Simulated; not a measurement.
# EuZr5, r2SCAN: a self-consistent calculation at fixed positions

Program: an electronic-structure code (development build), plane waves with its own PAW datasets. The cell is a known structure type with other elements put in, at an estimated volume. It was generated, and needn't be a real material.

## Input

Lengths are in Å, energies in eV and positions fractional. Keys for the starting density, mixing and convergence are left out.

```yaml
crystal:
  lattice:
    - [2.847917, 4.932735, 0.0]
    - [-2.847917, 4.932735, 0.0]
    - [0.0, 0.0, 4.475]
  atoms:
    - { symbol: Eu, position: [0.0, 0.0, 0.0] }
    - { symbol: Zr, position: [0.5, 0.5, 0.5] }
    - { symbol: Zr, position: [0.5, 0.0, 0.5] }
    - { symbol: Zr, position: [0.0, 0.5, 0.5] }
    - { symbol: Zr, position: [0.3333, 0.3334, 0.0] }
    - { symbol: Zr, position: [0.6666, 0.6667, 0.0] }
kpoints:
  mp_grid: { grid: [4, 4, 4], shift: [0.0, 0.0, 0.0] }
magnetization:
  spin_polarized: false
scf:
  occupations: { method: fermi_dirac }
  lower_state_search: standard
hamiltonian:
  pseudopotentials: { kind: paw }
  xc: r2scan
basis:
  ecutwfc: 500
```

## Result

- Free energy: -29743.7564 eV per cell, -4957.2927 eV per atom (its zero depends on the PAW datasets)
- Energy extrapolated to zero smearing: -29743.6086 eV per cell
- Valence electrons: 77
- k-points at the start of the run: 36 (the crystal's symmetry wasn't imposed)
- Spin: not polarised

Electrons near each atom are the smooth valence density's integral over a sphere (radii in Å: Eu 1.40, Zr 1.40). The spheres may overlap, only waves up to 11 Å⁻¹ are summed, and the values aren't ionic charges.

| Atom | Electrons |
|---|---|
| Eu 1 | 14.75 |
| Zr 2 | 10.58 |
| Zr 3 | 10.58 |
| Zr 4 | 10.58 |
| Zr 5 | 10.57 |
| Zr 6 | 10.57 |

Long-wave Fourier components of the smooth valence density, as its integral over the cell times exp(-iG·r), in electrons:

| h k l | d, Å | Re | Im |
|---|---|---|---|
| 0 1 0 | 4.933 | -4.82 | 0.00 |
| 1 0 0 | 4.933 | -4.82 | 0.00 |
| 1 1 0 | 4.933 | -4.81 | 0.00 |
| 0 0 1 | 4.475 | 4.19 | 0.00 |
| 0 1 1 | 3.314 | 10.5 | 0.00 |
| 0 1 -1 | 3.314 | 10.5 | 0.00 |
| 1 0 1 | 3.314 | 10.5 | 0.00 |
| 1 0 -1 | 3.314 | 10.5 | 0.00 |
| 1 1 1 | 3.314 | 10.5 | 0.00 |
| 1 1 -1 | 3.314 | 10.5 | 0.00 |
| 1 -1 0 | 2.848 | 14.8 | 0.01 |
| 1 2 0 | 2.848 | 14.8 | 0.00 |
| 2 1 0 | 2.848 | 14.8 | 0.00 |
| 0 2 0 | 2.466 | 16.9 | 0.00 |

This state isn't known to be the ground state.
